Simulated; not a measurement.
# B2La2V2Ni2, PBE: a self-consistent calculation at fixed positions

Program: an electronic-structure code (development build), plane waves with its own PAW datasets. The cell is a known structure type with other elements put in, at an estimated volume. It was generated, and needn't be a real material.

## Input

Lengths are in Å, energies in eV and positions fractional. Keys for the starting density, mixing and convergence are left out.

```yaml
crystal:
  lattice:
    - [3.885526, 0.0, 0.0]
    - [0.0, 3.885526, 0.0]
    - [0.0, 0.0, 7.958558]
  atoms:
    - { symbol: B, position: [0.75, 0.75, 0.44] }
    - { symbol: B, position: [0.25, 0.25, 0.56] }
    - { symbol: La, position: [0.25, 0.25, 0.17] }
    - { symbol: La, position: [0.75, 0.75, 0.83] }
    - { symbol: V, position: [0.75, 0.75, 0.18] }
    - { symbol: V, position: [0.25, 0.25, 0.82] }
    - { symbol: Ni, position: [0.75, 0.25, 0.5] }
    - { symbol: Ni, position: [0.25, 0.75, 0.5] }
kpoints:
  mp_grid: { grid: [5, 5, 3], shift: [0.0, 0.0, 0.5] }
magnetization:
  spin_polarized: false
scf:
  occupations: { method: fermi_dirac }
  lower_state_search: "off"
hamiltonian:
  pseudopotentials: { kind: paw }
  xc: pbe
basis:
  ecutwfc: 420
```

## Result

- Free energy: -30312.2132 eV per cell, -3789.0266 eV per atom (its zero depends on the PAW datasets)
- Energy extrapolated to zero smearing: -30312.0445 eV per cell
- Valence electrons: 90
- k-points at the start of the run: 12
- Spin: not polarised

Electrons near each atom are the smooth valence density's integral over a sphere (radii in Å: B 1.15, La 1.40, V 1.40, Ni 1.38). The spheres may overlap, only waves up to 11 Å⁻¹ are summed, and the values aren't ionic charges.

| Atom | Electrons |
|---|---|
| B 1 | 3.08 |
| B 2 | 3.08 |
| La 3 | 8.58 |
| La 4 | 8.58 |
| V 5 | 12.48 |
| V 6 | 12.48 |
| Ni 7 | 18.22 |
| Ni 8 | 18.22 |

Long-wave Fourier components of the smooth valence density, as its integral over the cell times exp(-iG·r), in electrons:

| h k l | d, Å | Re | Im |
|---|---|---|---|
| 0 0 1 | 7.959 | -20.1 | 0.00 |
| 0 0 2 | 3.979 | 14.1 | 0.00 |
| 0 1 1 | 3.492 | 9.12 | 0.00 |
| 0 1 -1 | 3.492 | -9.12 | 0.00 |
| 1 0 1 | 3.492 | 9.12 | 0.00 |
| 1 0 -1 | 3.492 | -9.12 | 0.00 |
| 0 1 2 | 2.780 | 4.54 | 0.00 |
| 0 1 -2 | 2.780 | -4.54 | 0.00 |
| 1 0 2 | 2.780 | 4.54 | 0.00 |
| 1 0 -2 | 2.780 | -4.54 | 0.00 |
| 1 1 0 | 2.748 | 1.23 | 0.00 |
| 1 -1 0 | 2.748 | -1.23 | 0.00 |
| 0 0 3 | 2.653 | -47.3 | 0.00 |
| 1 1 1 | 2.597 | -32.3 | 0.00 |

This state isn't known to be the ground state.
